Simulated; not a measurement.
# Li4Mn2Si2O8, a composed functional +U: a self-consistent calculation at fixed positions

Program: an electronic-structure code (development build), plane waves with its own PAW datasets. The cell matches entry 2236685 of the Crystallography Open Database, at 1.043 times its volume per atom.

## Input

Lengths are in Å, energies in eV and positions fractional. Keys for the starting density, mixing and convergence are left out.

```yaml
crystal:
  lattice:
    - [6.40272027, 0.0, 0.0]
    - [0.0, 5.44372699, 0.0]
    - [0.0, 0.0, 5.0388728]
  atoms:
    - { symbol: Li, position: [0.7503, 0.8312, 0.995], spin: 0.0 }
    - { symbol: Li, position: [0.7497, 0.1688, 0.495], spin: 0.0 }
    - { symbol: Li, position: [0.2497, 0.8312, 0.995], spin: 0.0 }
    - { symbol: Li, position: [0.2503, 0.1688, 0.495], spin: 0.0 }
    - { symbol: Mn, position: [0.5, 0.33172, 0.9968], spin: 4.5 }
    - { symbol: Mn, position: [0.0, 0.66828, 0.4968], spin: -4.5 }
    - { symbol: Si, position: [0.0, 0.3209, 0.9851], spin: 0.0 }
    - { symbol: Si, position: [0.5, 0.6791, 0.4851], spin: 0.0 }
    - { symbol: O, position: [0.5, 0.6868, 0.1569], spin: 0.0 }
    - { symbol: O, position: [0.0, 0.3132, 0.6569], spin: 0.0 }
    - { symbol: O, position: [0.5, 0.3867, 0.5804], spin: 0.0 }
    - { symbol: O, position: [0.0, 0.6133, 0.0804], spin: 0.0 }
    - { symbol: O, position: [0.7887, 0.1799, 0.0979], spin: 0.0 }
    - { symbol: O, position: [0.7113, 0.8201, 0.5979], spin: 0.0 }
    - { symbol: O, position: [0.2113, 0.1799, 0.0979], spin: 0.0 }
    - { symbol: O, position: [0.2887, 0.8201, 0.5979], spin: 0.0 }
kpoints:
  mp_grid: { grid: [3, 4, 4], shift: [0.0, 0.0, 0.5] }
magnetization:
  spin_polarized: true
scf:
  occupations: { method: fermi_dirac, width: 0.0897 }
hamiltonian:
  pseudopotentials: { kind: paw }
  xc:
    exchange: { pbe: { weight: 1.0, kappa: 0.485, mu: 0.2387 } }
    correlation: lda
  hubbard:
    projectors: all-electron-ortho-atomic
    sites: [{ species: Mn, l: d, u_eff: 2.76 }]
basis:
  ecutwfc: 420
```

## Result

- Free energy: -14590.7684 eV per cell, -911.9230 eV per atom (its zero depends on the PAW datasets)
- Energy extrapolated to zero smearing: -14590.7684 eV per cell
- Valence electrons: 98
- k-points at the start of the run: 16
- Spin: collinear
- Total spin moment of the cell: about 0.0 μB

Electrons near each atom are the smooth valence density's integral over a sphere (radii in Å: Li 1.40, Mn 1.40, Si 1.40, O 0.95). The spheres may overlap, only waves up to 11 Å⁻¹ are summed, and the values aren't ionic charges. The spin moments are the program's own, from other spheres that don't overlap.

| Atom | Electrons | Spin moment, μB |
|---|---|---|
| Li 1 | 3.48 | 0.00 |
| Li 2 | 3.48 | 0.00 |
| Li 3 | 3.48 | 0.00 |
| Li 4 | 3.48 | 0.00 |
| Mn 5 | 14.17 | 4.08 |
| Mn 6 | 14.17 | -4.08 |
| Si 7 | 6.82 | 0.00 |
| Si 8 | 6.82 | 0.00 |
| O 9 | 5.86 | 0.04 |
| O 10 | 5.86 | -0.04 |
| O 11 | 5.84 | 0.04 |
| O 12 | 5.84 | -0.04 |
| O 13 | 5.85 | 0.03 |
| O 14 | 5.85 | -0.03 |
| O 15 | 5.85 | 0.03 |
| O 16 | 5.85 | -0.03 |

Long-wave Fourier components of the smooth valence density, as its integral over the cell times exp(-iG·r), in electrons:

| h k l | d, Å | Re | Im |
|---|---|---|---|
| 0 1 0 | 5.444 | -13.4 | 0.00 |
| 1 1 0 | 4.147 | 0.00 | 10.1 |
| 1 -1 0 | 4.147 | 0.00 | -10.1 |
| 1 0 1 | 3.960 | -12.7 | 0.60 |
| 1 0 -1 | 3.960 | -12.7 | -0.60 |
| 0 1 1 | 3.698 | 0.87 | -19.3 |
| 0 1 -1 | 3.698 | -0.87 | -19.3 |
| 1 1 1 | 3.202 | 6.88 | -0.63 |
| 1 1 -1 | 3.202 | 6.88 | 0.63 |
| 1 -1 1 | 3.202 | 6.88 | -0.63 |
| 1 -1 -1 | 3.202 | 6.88 | 0.63 |
| 2 0 0 | 3.201 | 17.8 | 0.00 |
| 2 1 0 | 2.760 | -30.4 | 0.00 |
| 2 -1 0 | 2.760 | -30.4 | 0.00 |

This state isn't known to be the ground state.
